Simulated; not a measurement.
# Mo2Ga2, a composed functional: a self-consistent calculation at fixed positions

Program: an electronic-structure code (development build), plane waves with its own PAW datasets. The cell is a known structure type with other elements put in, at an estimated volume. It was generated, and needn't be a real material.

## Input

Lengths are in Å, energies in eV and positions fractional. Keys for the starting density, mixing and convergence are left out.

```yaml
crystal:
  lattice:
    - [3.4193529, 0.0, 0.0]
    - [-1.70967645, 2.96124738, 0.0]
    - [0.0, 0.0, 5.7496681]
  atoms:
    - { symbol: Mo, position: [0.3333, 0.6667, 0.25], spin: 2.0 }
    - { symbol: Mo, position: [0.6666, 0.3333, 0.75], spin: 2.0 }
    - { symbol: Ga, position: [0.0, 0.0, 0.0] }
    - { symbol: Ga, position: [0.0, 0.0, 0.5] }
kpoints:
  mp_grid: { grid: [6, 6, 3], shift: [0, 0, 0] }
magnetization:
  spin_polarized: true
scf:
  occupations: { method: gaussian, width: 0.1188 }
hamiltonian:
  pseudopotentials: { kind: paw }
  xc:
    exchange: pbe
    correlation: pbe
    exx: { coeff: 0.476, omega: 0.119 }
basis:
  ecutwfc: 420
```

## Result

- Free energy: -17484.2250 eV per cell, -4371.0563 eV per atom (its zero depends on the PAW datasets)
- Energy extrapolated to zero smearing: -17484.2242 eV per cell
- Valence electrons: 54
- k-points at the start of the run: 26
- Spin: collinear
- Total spin moment of the cell: about 2.4 μB

Electrons near each atom are the smooth valence density's integral over a sphere (radii in Å: Mo 1.40, Ga 1.40). The spheres may overlap, only waves up to 11 Å⁻¹ are summed, and the values aren't ionic charges. The spin moments are the program's own, from other spheres that don't overlap.

| Atom | Electrons | Spin moment, μB |
|---|---|---|
| Mo 1 | 12.95 | 1.61 |
| Mo 2 | 12.92 | 0.39 |
| Ga 3 | 12.98 | -0.03 |
| Ga 4 | 12.98 | -0.03 |

Long-wave Fourier components of the smooth valence density, as its integral over the cell times exp(-iG·r), in electrons:

| h k l | d, Å | Re | Im |
|---|---|---|---|
| 0 1 0 | 2.961 | 10.5 | 0.05 |
| 1 0 0 | 2.961 | 10.5 | -0.05 |
| 1 -1 0 | 2.961 | 10.5 | 0.03 |
| 0 0 2 | 2.875 | 3.15 | 0.00 |
| 0 1 1 | 2.633 | 11.4 | 0.01 |
| 0 1 -1 | 2.633 | -11.4 | -0.01 |
| 1 0 1 | 2.633 | -11.5 | 0.01 |
| 1 0 -1 | 2.633 | 11.5 | -0.01 |
| 1 -1 1 | 2.633 | 11.4 | 0.00 |
| 1 -1 -1 | 2.633 | -11.4 | 0.00 |
| 0 1 2 | 2.063 | 18.7 | -0.04 |
| 0 1 -2 | 2.063 | 18.7 | -0.04 |
| 1 0 2 | 2.063 | 18.7 | 0.05 |
| 1 0 -2 | 2.063 | 18.7 | 0.05 |

This state isn't known to be the ground state.
